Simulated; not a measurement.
# Ru2LuSi2, PBE: a self-consistent calculation at fixed positions

Program: an electronic-structure code (development build), plane waves with its own PAW datasets. The cell is a known structure type with other elements put in, then strained and with its atoms displaced. It was generated, and needn't be a real material.

## Input

Lengths are in Å, energies in eV and positions fractional. Keys for the starting density, mixing and convergence are left out.

```yaml
crystal:
  lattice:
    - [0.008304, 4.307382, -0.008648]
    - [4.267465, 0.008304, 0.009559]
    - [2.126942, 2.167742, -4.884361]
  atoms:
    - { symbol: Ru, position: [0.718922, 0.204813, 0.520481] }
    - { symbol: Ru, position: [0.277984, 0.752395, 0.501093] }
    - { symbol: Lu, position: [0.019812, 0.983127, 0.995543] }
    - { symbol: Si, position: [0.294434, 0.390794, 0.207199] }
    - { symbol: Si, position: [0.656407, 0.644516, 0.699742] }
kpoints:
  mp_grid: { grid: [5, 5, 4], shift: [0.0, 0.0, 0.5] }
magnetization:
  spin_polarized: false
scf:
  occupations: { method: fermi_dirac }
  lower_state_search: "off"
hamiltonian:
  pseudopotentials: { kind: paw }
  xc: pbe
basis:
  ecutwfc: 420
```

## Result

- Free energy: -27763.9173 eV per cell, -5552.7835 eV per atom (its zero depends on the PAW datasets)
- Energy extrapolated to zero smearing: -27763.8701 eV per cell
- Valence electrons: 65
- k-points at the start of the run: 50
- Spin: not polarised

Electrons near each atom are the smooth valence density's integral over a sphere (radii in Å: Ru 1.40, Lu 1.40, Si 1.40). The spheres may overlap, only waves up to 11 Å⁻¹ are summed, and the values aren't ionic charges.

| Atom | Electrons |
|---|---|
| Ru 1 | 15.38 |
| Ru 2 | 15.25 |
| Lu 3 | 22.75 |
| Si 4 | 3.48 |
| Si 5 | 4.11 |

Long-wave Fourier components of the smooth valence density, as its integral over the cell times exp(-iG·r), in electrons:

| h k l | d, Å | Re | Im |
|---|---|---|---|
| 0 0 1 | 4.885 | -5.15 | 2.36 |
| 1 0 1 | 3.947 | 19.3 | -3.60 |
| 1 0 0 | 3.935 | 13.5 | -2.72 |
| 0 1 0 | 3.917 | 20.3 | 2.85 |
| 0 1 1 | 3.904 | 14.6 | 1.99 |
| 1 1 1 | 3.037 | 0.44 | -0.56 |
| 1 -1 0 | 3.026 | -0.60 | -0.89 |
| 1 0 2 | 2.603 | 15.0 | -0.53 |
| 0 1 -1 | 2.594 | 13.0 | 0.14 |
| 1 0 -1 | 2.593 | 20.6 | -2.21 |
| 0 1 2 | 2.583 | 16.7 | 2.91 |
| 1 1 0 | 2.580 | 30.5 | 1.89 |
| 1 -1 1 | 2.579 | 31.6 | -6.11 |
| 1 1 2 | 2.579 | 31.9 | 0.95 |

This state isn't known to be the ground state.
